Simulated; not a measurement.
# Rh2Zr4, a composed functional +U: a self-consistent calculation at fixed positions

Program: an electronic-structure code (development build), plane waves with its own PAW datasets. The cell is strained, with displaced atoms. It was generated, and needn't be a real material.

## Input

Lengths are in Å, energies in eV and positions fractional. Keys for the starting density, mixing and convergence are left out.

```yaml
crystal:
  lattice:
    - [-3.418703, 3.40303, 2.831704]
    - [3.36546, -3.343184, 2.700637]
    - [3.318565, 3.243045, -2.762344]
  atoms:
    - { symbol: Rh, position: [0.257714, 0.22251, 0.984521] }
    - { symbol: Rh, position: [0.722522, 0.749576, 0.038217] }
    - { symbol: Zr, position: [0.684519, 0.168176, 0.872995] }
    - { symbol: Zr, position: [0.21331, 0.367811, 0.529349] }
    - { symbol: Zr, position: [0.339676, 0.847696, 0.194153] }
    - { symbol: Zr, position: [0.821624, 0.654083, 0.501482] }
kpoints:
  mp_grid: { grid: [4, 4, 4], shift: [0.0, 0.5, 0.0] }
magnetization:
  spin_polarized: false
scf:
  occupations: { method: fermi_dirac }
  lower_state_search: "off"
hamiltonian:
  pseudopotentials: { kind: paw }
  xc: { exchange: b88, correlation: pbe }
  hubbard:
    projectors: all-electron-ortho-atomic
    sites: [{ species: Rh, l: d, u: 2.1, j: 0.53 }]
basis:
  ecutwfc: 420
```

## Result

- Free energy: -29633.2980 eV per cell, -4938.8830 eV per atom (its zero depends on the PAW datasets)
- Energy extrapolated to zero smearing: -29633.1708 eV per cell
- Valence electrons: 82
- k-points at the start of the run: 32
- Spin: not polarised

Electrons near each atom are the smooth valence density's integral over a sphere (radii in Å: Rh 1.40, Zr 1.40). The spheres may overlap, only waves up to 11 Å⁻¹ are summed, and the values aren't ionic charges.

| Atom | Electrons |
|---|---|
| Rh 1 | 16.52 |
| Rh 2 | 16.54 |
| Zr 3 | 10.02 |
| Zr 4 | 10.04 |
| Zr 5 | 10.01 |
| Zr 6 | 10.05 |

Eigenvalues of the Hubbard occupation matrices (for one spin):

- Rh 1 4d: 0.78 0.83 0.83 0.87 0.88
- Rh 2 4d: 0.79 0.81 0.85 0.87 0.87

Long-wave Fourier components of the smooth valence density, as its integral over the cell times exp(-iG·r), in electrons:

| h k l | d, Å | Re | Im |
|---|---|---|---|
| 1 -1 0 | 4.782 | 19.4 | -0.63 |
| 0 0 1 | 4.642 | 19.2 | -2.23 |
| 1 0 -1 | 4.299 | -6.08 | 0.20 |
| 1 0 0 | 4.295 | -5.23 | -0.20 |
| 0 1 0 | 4.222 | 0.86 | 0.46 |
| 0 1 -1 | 4.207 | -0.14 | -1.23 |
| 1 -1 -1 | 3.340 | 9.70 | -0.49 |
| 1 -1 1 | 3.321 | 7.66 | 0.70 |
| 1 1 -1 | 2.765 | 1.68 | -4.28 |
| 2 -1 -1 | 2.681 | -24.6 | -1.07 |
| 2 -1 0 | 2.675 | 8.02 | -2.12 |
| 1 -2 0 | 2.622 | -10.5 | -1.01 |
| 1 -2 1 | 2.614 | 15.4 | -1.75 |
| 1 0 -2 | 2.610 | 6.08 | 2.07 |

This state isn't known to be the ground state.
